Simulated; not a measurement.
# Ni2Ga2Sm3, a composed functional: a self-consistent calculation at fixed positions

Program: an electronic-structure code (development build), plane waves with its own PAW datasets. The cell is a crystal's, with a point defect. It was generated, and needn't be a real material.

## Input

Lengths are in Å, energies in eV and positions fractional. Keys for the starting density, mixing and convergence are left out.

```yaml
crystal:
  lattice:
    - [-3.503758, -0.002772, 3.447416]
    - [3.546859, -0.048633, 3.490517]
    - [-0.045861, 6.85541, -0.051406]
  atoms:
    - { symbol: Ni, position: [0.009542, 0.022407, 0.485463] }
    - { symbol: Ni, position: [0.470968, 0.521184, 0.986256] }
    - { symbol: Ga, position: [0.970035, 0.018741, 0.99014] }
    - { symbol: Ga, position: [0.470117, 0.506461, 0.504708] }
    - { symbol: Sm, position: [0.015848, 0.534139, 0.261008] }
    - { symbol: Sm, position: [0.993831, 0.547473, 0.727058] }
    - { symbol: Sm, position: [0.482361, 0.010443, 0.240985] }
kpoints:
  mp_grid: { grid: [4, 4, 3], shift: [0.0, 0.5, 0.5] }
magnetization:
  spin_polarized: false
scf:
  occupations: { method: methfessel_paxton, width: 0.0908 }
  lower_state_search: "off"
hamiltonian:
  pseudopotentials: { kind: paw }
  xc: { exchange: rpbe, correlation: lyp }
basis:
  ecutwfc: 420
```

## Result

- Free energy: -43998.4326 eV per cell, -6285.4904 eV per atom (its zero depends on the PAW datasets)
- Energy extrapolated to zero smearing: -43998.4341 eV per cell
- Valence electrons: 110
- k-points at the start of the run: 24
- Spin: not polarised

Electrons near each atom are the smooth valence density's integral over a sphere (radii in Å: Ni 1.38, Ga 1.40, Sm 1.40). The spheres may overlap, only waves up to 11 Å⁻¹ are summed, and the values aren't ionic charges.

| Atom | Electrons |
|---|---|
| Ni 1 | 17.41 |
| Ni 2 | 17.32 |
| Ga 3 | 11.94 |
| Ga 4 | 12.08 |
| Sm 5 | 13.85 |
| Sm 6 | 13.78 |
| Sm 7 | 13.77 |

Long-wave Fourier components of the smooth valence density, as its integral over the cell times exp(-iG·r), in electrons:

| h k l | d, Å | Re | Im |
|---|---|---|---|
| 0 0 1 | 6.854 | -2.20 | -12.9 |
| 0 1 0 | 4.975 | -11.6 | 4.50 |
| 1 0 0 | 4.915 | 12.5 | -6.04 |
| 0 1 -1 | 4.065 | -4.66 | 14.8 |
| 1 0 -1 | 3.997 | -10.0 | -6.35 |
| 1 0 1 | 3.991 | -15.3 | 10.3 |
| 0 1 1 | 3.989 | -8.40 | -11.0 |
| 1 -1 0 | 3.525 | 18.3 | 4.75 |
| 1 1 0 | 3.469 | 19.5 | 5.14 |
| 0 0 2 | 3.427 | 19.2 | 3.23 |
| 1 -1 1 | 3.151 | 0.39 | 14.4 |
| 1 -1 -1 | 3.118 | 0.65 | -5.63 |
| 1 1 -1 | 3.113 | 1.97 | -7.38 |
| 1 1 1 | 3.076 | 1.34 | 11.6 |

A later search on this cell and these settings reached a state 1.2 meV per atom lower, so the state above isn't the ground state.
